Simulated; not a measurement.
# TiGaCo2, PBE: a self-consistent calculation at fixed positions

Program: an electronic-structure code (development build), plane waves with its own PAW datasets. The cell is strained, with displaced atoms. It was generated, and needn't be a real material.

## Input

Lengths are in Å, energies in eV and positions fractional. Keys for the starting density, mixing and convergence are left out.

```yaml
crystal:
  lattice:
    - [0.078659, 2.889657, 2.917151]
    - [2.997584, -0.001597, 2.997408]
    - [2.999235, 2.971565, -0.003248]
  atoms:
    - { symbol: Ti, position: [0.505791, 0.579381, 0.47362] }
    - { symbol: Ga, position: [0.971406, 0.014659, 0.047078] }
    - { symbol: Co, position: [0.255896, 0.205734, 0.268819] }
    - { symbol: Co, position: [0.70339, 0.753096, 0.798058] }
kpoints:
  mp_grid: { grid: [5, 5, 5], shift: [0.5, 0.5, 0.5] }
magnetization:
  spin_polarized: false
scf:
  occupations: { method: fermi_dirac }
  lower_state_search: "off"
hamiltonian:
  pseudopotentials: { kind: paw }
  xc: pbe
basis:
  ecutwfc: 420
```

## Result

- Free energy: -16536.1389 eV per cell, -4134.0347 eV per atom (its zero depends on the PAW datasets)
- Energy extrapolated to zero smearing: -16536.0728 eV per cell
- Valence electrons: 59
- k-points at the start of the run: 63
- Spin: not polarised

Electrons near each atom are the smooth valence density's integral over a sphere (radii in Å: Ti 1.40, Ga 1.40, Co 1.39). The spheres may overlap, only waves up to 11 Å⁻¹ are summed, and the values aren't ionic charges.

| Atom | Electrons |
|---|---|
| Ti 1 | 11.36 |
| Ga 2 | 12.56 |
| Co 3 | 17.06 |
| Co 4 | 16.99 |

Long-wave Fourier components of the smooth valence density, as the integral over the cell of the density times exp(-iG·r), in electrons:

| h k l | d, Å | Re | Im |
|---|---|---|---|
| 0 0 1 | 3.439 | 3.81 | -4.73 |
| 0 1 0 | 3.436 | 6.63 | 3.52 |
| 1 1 1 | 3.433 | -0.03 | 0.82 |
| 1 0 0 | 3.313 | -2.80 | 1.45 |
| 0 1 1 | 2.958 | -9.10 | -3.86 |
| 1 1 0 | 2.957 | -9.06 | -9.36 |
| 1 0 1 | 2.930 | -8.79 | 1.96 |
| 1 2 1 | 2.119 | 29.4 | -2.60 |
| 0 1 -1 | 2.112 | 29.9 | 4.98 |
| 1 1 2 | 2.111 | 30.8 | -7.71 |
| 1 0 -1 | 2.064 | 29.1 | 8.52 |
| 1 -1 0 | 2.053 | 29.8 | 4.06 |
| 2 1 1 | 2.052 | 30.8 | 1.22 |
| 1 2 0 | 1.805 | 2.12 | 2.67 |

This state isn't known to be the ground state. Spin polarisation was switched off, and a magnetic state may lie much lower.
